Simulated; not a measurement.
# Yb2Ge4Al4, r2SCAN: a self-consistent calculation at fixed positions

Program: an electronic-structure code (development build), plane waves with its own PAW datasets. The cell is strained, with displaced atoms. It was generated, and needn't be a real material.

## Input

Lengths are in Å, energies in eV and positions fractional. Keys for the starting density, mixing and convergence are left out.

```yaml
crystal:
  lattice:
    - [6.232451, 3.68394, 0.021749]
    - [-2.048263, 3.633328, -0.054366]
    - [0.06425, -0.068886, 6.680434]
  atoms:
    - { symbol: Yb, position: [0.004187, 0.007641, 0.998764] }
    - { symbol: Yb, position: [0.494715, 0.489057, 0.996679] }
    - { symbol: Ge, position: [0.169945, 0.509961, 0.742047] }
    - { symbol: Ge, position: [0.666778, 0.002814, 0.749317] }
    - { symbol: Ge, position: [0.3363, 0.002018, 0.255991] }
    - { symbol: Ge, position: [0.828975, 0.501474, 0.254339] }
    - { symbol: Al, position: [0.171676, 0.485714, 0.369854] }
    - { symbol: Al, position: [0.668621, 0.991442, 0.36151] }
    - { symbol: Al, position: [0.33817, 0.003009, 0.629015] }
    - { symbol: Al, position: [0.834759, 0.498566, 0.635565] }
kpoints:
  mp_grid: { grid: [3, 4, 3], shift: [0.0, 0.0, 0.5] }
magnetization:
  spin_polarized: true
scf:
  occupations: { method: fermi_dirac }
hamiltonian:
  pseudopotentials: { kind: paw }
  xc: r2scan
basis:
  ecutwfc: 500
```

## Result

- Free energy: -46989.6881 eV per cell, -4698.9688 eV per atom (its zero depends on the PAW datasets)
- Energy extrapolated to zero smearing: -46989.5850 eV per cell
- Valence electrons: 116
- k-points at the start of the run: 19
- Spin: collinear, with every site's spin moment under 0.01 μB

Electrons near each atom are the smooth valence density's integral over a sphere (radii in Å: Yb 1.40, Ge 1.40, Al 1.40). The spheres may overlap, only waves up to 11 Å⁻¹ are summed, and the values aren't ionic charges.

| Atom | Electrons |
|---|---|
| Yb 1 | 22.05 |
| Yb 2 | 22.06 |
| Ge 3 | 13.36 |
| Ge 4 | 13.32 |
| Ge 5 | 13.37 |
| Ge 6 | 13.32 |
| Al 7 | 2.23 |
| Al 8 | 2.23 |
| Al 9 | 2.25 |
| Al 10 | 2.20 |

Long-wave Fourier components of the smooth valence density, as its integral over the cell times exp(-iG·r), in electrons:

| h k l | d, Å | Re | Im |
|---|---|---|---|
| 1 0 0 | 7.238 | -0.83 | -1.14 |
| 0 0 1 | 6.679 | 36.4 | 0.58 |
| 1 0 1 | 4.925 | 0.24 | -0.49 |
| 1 0 -1 | 4.892 | -0.54 | -0.58 |
| 0 1 0 | 4.169 | 0.04 | -1.87 |
| 1 1 0 | 3.645 | 13.5 | 1.08 |
| 2 0 0 | 3.619 | 12.2 | 0.45 |
| 1 -1 0 | 3.581 | 12.7 | -0.66 |
| 0 1 -1 | 3.580 | 0.90 | -1.85 |
| 0 1 1 | 3.494 | -0.08 | -2.33 |
| 0 0 2 | 3.339 | -6.74 | 1.22 |
| 1 1 -1 | 3.227 | 69.7 | -0.98 |
| 1 -1 1 | 3.191 | 2.18 | -0.53 |
| 2 0 1 | 3.191 | 68.6 | 0.42 |

This state isn't known to be the ground state.
